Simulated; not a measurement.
# Si2V6, r2SCAN: a self-consistent calculation at fixed positions

Program: an electronic-structure code (development build), plane waves with its own PAW datasets. The cell matches entry 1011299 of the Crystallography Open Database, at 0.980 times its volume per atom.

## Input

Lengths are in Å, energies in eV and positions fractional. Keys for the starting density, mixing and convergence are left out.

```yaml
crystal:
  lattice:
    - [4.67969848, 0.0, 0.0]
    - [0.0, 4.67969848, 0.0]
    - [0.0, 0.0, 4.67969848]
  atoms:
    - { symbol: Si, position: [0.0, 0.0, 0.0] }
    - { symbol: Si, position: [0.5, 0.5, 0.5] }
    - { symbol: V, position: [0.25, 0.0, 0.5] }
    - { symbol: V, position: [0.5, 0.75, 0.0] }
    - { symbol: V, position: [0.75, 0.0, 0.5] }
    - { symbol: V, position: [0.5, 0.25, 0.0] }
    - { symbol: V, position: [0.0, 0.5, 0.75] }
    - { symbol: V, position: [0.0, 0.5, 0.25] }
kpoints:
  mp_grid: { grid: [4, 4, 4], shift: [0.0, 0.0, 0.0] }
magnetization:
  spin_polarized: false
scf:
  occupations: { method: fermi_dirac }
  lower_state_search: "off"
hamiltonian:
  pseudopotentials: { kind: paw }
  xc: r2scan
basis:
  ecutwfc: 500
```

## Result

- Free energy: -18784.7826 eV per cell, -2348.0978 eV per atom (its zero depends on the PAW datasets)
- Energy extrapolated to zero smearing: -18784.6229 eV per cell
- Valence electrons: 86
- k-points at the start of the run: 10
- Spin: not polarised

Electrons near each atom are the smooth valence density's integral over a sphere (radii in Å: Si 1.40, V 1.40). The spheres may overlap, only waves up to 11 Å⁻¹ are summed, and the values aren't ionic charges.

| Atom | Electrons |
|---|---|
| Si 1 | 3.86 |
| Si 2 | 3.86 |
| V 3 | 12.64 |
| V 4 | 12.64 |
| V 5 | 12.64 |
| V 6 | 12.64 |
| V 7 | 12.64 |
| V 8 | 12.64 |

Long-wave Fourier components of the smooth valence density, as its integral over the cell times exp(-iG·r), in electrons:

| h k l | d, Å | Re | Im |
|---|---|---|---|
| 0 1 1 | 3.309 | -15.1 | 0.00 |
| 0 1 -1 | 3.309 | -15.1 | 0.00 |
| 1 0 1 | 3.309 | -15.1 | 0.00 |
| 1 0 -1 | 3.309 | -15.1 | 0.00 |
| 1 1 0 | 3.309 | -15.1 | 0.00 |
| 1 -1 0 | 3.309 | -15.1 | 0.00 |
| 0 0 2 | 2.340 | 14.2 | 0.00 |
| 0 2 0 | 2.340 | 14.2 | 0.00 |
| 2 0 0 | 2.340 | 14.2 | 0.00 |
| 0 1 2 | 2.093 | 23.7 | 0.00 |
| 0 1 -2 | 2.093 | 23.7 | 0.00 |
| 0 2 1 | 2.093 | -23.7 | 0.00 |
| 0 2 -1 | 2.093 | -23.7 | 0.00 |
| 1 0 2 | 2.093 | -23.7 | 0.00 |

This state isn't known to be the ground state.
